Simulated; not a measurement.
# BaAg2S2, a composed functional: a self-consistent calculation at fixed positions

Program: an electronic-structure code (development build), plane waves with its own PAW datasets. The cell matches entry 1509711 of the Crystallography Open Database, at 1.033 times its volume per atom.

## Input

Lengths are in Å, energies in eV and positions fractional. Keys for the starting density, mixing and convergence are left out.

```yaml
crystal:
  lattice:
    - [4.434243, 0.0, 0.0]
    - [-2.217121, 3.840169, 0.0]
    - [0.0, 0.0, 7.273129]
  atoms:
    - { symbol: Ba, position: [0.0, 0.0, 0.0] }
    - { symbol: Ag, position: [0.3333, 0.6667, 0.6225] }
    - { symbol: Ag, position: [0.6667, 0.3333, 0.3775] }
    - { symbol: S, position: [0.3333, 0.6667, 0.2529] }
    - { symbol: S, position: [0.6667, 0.3333, 0.7471] }
kpoints:
  mp_grid: { grid: [3, 3, 2], shift: [0, 0, 0] }
magnetization:
  spin_polarized: false
scf:
  occupations: { method: fermi_dirac, width: 0.0613 }
hamiltonian:
  pseudopotentials: { kind: paw }
  xc: { preset: r2scan0, exx: 0.371 }
basis:
  ecutwfc: 500
```

## Result

The hybrid ran on the mesh above. Its free energy and density were then corrected to a 5×5×3 mesh, by adding the change that an r2SCAN run showed between the two meshes.

- Free energy: -22987.7450 eV per cell, -4597.5490 eV per atom (its zero depends on the PAW datasets)
- Valence electrons: 60
- k-points at the start of the run: 8
- Spin: not polarised

Electrons near each atom are the smooth valence density's integral over a sphere (radii in Å: Ba 1.40, Ag 1.40, S 1.32). The spheres may overlap, only waves up to 11 Å⁻¹ are summed, and the values aren't ionic charges.

| Atom | Electrons |
|---|---|
| Ba 1 | 7.34 |
| Ag 2 | 17.98 |
| Ag 3 | 17.98 |
| S 4 | 5.34 |
| S 5 | 5.34 |

Long-wave Fourier components of the smooth valence density, as its integral over the cell times exp(-iG·r), in electrons:

| h k l | d, Å | Re | Im |
|---|---|---|---|
| 0 0 1 | 7.273 | -17.5 | 0.00 |
| 0 1 0 | 3.840 | -13.5 | 0.00 |
| 1 0 0 | 3.840 | -13.5 | 0.00 |
| 1 -1 0 | 3.840 | -13.5 | 0.00 |
| 0 0 2 | 3.637 | -1.60 | 0.00 |
| 0 1 1 | 3.396 | 3.12 | 0.00 |
| 0 1 -1 | 3.396 | 25.0 | 0.00 |
| 1 0 1 | 3.396 | 25.0 | 0.00 |
| 1 0 -1 | 3.396 | 3.12 | 0.00 |
| 1 -1 1 | 3.396 | 3.13 | 0.00 |
| 1 -1 -1 | 3.396 | 25.0 | 0.00 |
| 0 1 2 | 2.640 | 24.2 | 0.00 |
| 0 1 -2 | 2.640 | -15.5 | 0.00 |
| 1 0 2 | 2.640 | -15.5 | 0.00 |

This state isn't known to be the ground state.
